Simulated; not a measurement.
# S2, B3LYP: a self-consistent calculation at fixed positions

Program: an electronic-structure code (development build), plane waves with its own PAW datasets. The system is an isolated atom, molecule or cluster in a periodic box.

## Input

Lengths are in Å, energies in eV and positions fractional. Keys for the starting density, mixing and convergence are left out.

```yaml
crystal:
  lattice:
    - [9.090923, 0.0, 0.0]
    - [0.0, 8.917212, 0.0]
    - [0.0, 0.0, 8.123118]
  atoms:
    - { symbol: S, position: [0.564107966, 0.589156131, 0.455250205], spin: 1.0 }
    - { symbol: S, position: [0.435892034, 0.410843869, 0.544749795], spin: 1.0 }
kpoints:
  mp_grid: { grid: [1, 1, 1], shift: [0, 0, 0] }
magnetization:
  spin_polarized: true
scf:
  occupations: { method: fermi_dirac, width: 0.0117 }
hamiltonian:
  pseudopotentials: { kind: paw }
  xc: b3lyp
basis:
  ecutwfc: 420
```

## Result

- Free energy: -1812.5300 eV per cell, -906.2650 eV per atom (its zero depends on the PAW datasets)
- Valence electrons: 12
- k-points at the start of the run: 1
- Spin: collinear
- Total spin moment of the cell: about 2.0 μB

Electrons near each atom are the smooth valence density's integral over a sphere (radii in Å: S 1.32). The spheres may overlap, only waves up to 11 Å⁻¹ are summed, and the values aren't ionic charges. The spin moments are the program's own, from other spheres that don't overlap.

| Atom | Electrons | Spin moment, μB |
|---|---|---|
| S 1 | 5.04 | 0.52 |
| S 2 | 5.04 | 0.52 |

Long-wave Fourier components of the smooth valence density, as its integral over the cell times exp(-iG·r), in electrons:

| h k l | d, Å | Re | Im |
|---|---|---|---|
| 1 0 0 | 9.091 | -10.0 | 0.00 |
| 0 1 0 | 8.917 | -9.22 | 0.00 |
| 0 0 1 | 8.123 | -10.2 | 0.00 |
| 1 1 0 | 6.366 | 5.72 | 0.00 |
| 1 -1 0 | 6.366 | 9.67 | 0.00 |
| 1 0 1 | 6.057 | 9.51 | 0.00 |
| 1 0 -1 | 6.057 | 7.51 | 0.00 |
| 0 1 1 | 6.005 | 9.19 | 0.00 |
| 0 1 -1 | 6.005 | 6.47 | 0.00 |
| 1 1 1 | 5.011 | -6.79 | 0.00 |
| 1 1 -1 | 5.011 | -2.90 | 0.00 |
| 1 -1 1 | 5.011 | -7.87 | 0.00 |
| 1 -1 -1 | 5.011 | -8.59 | 0.00 |
| 2 0 0 | 4.545 | 5.68 | 0.00 |

This state isn't known to be the ground state.
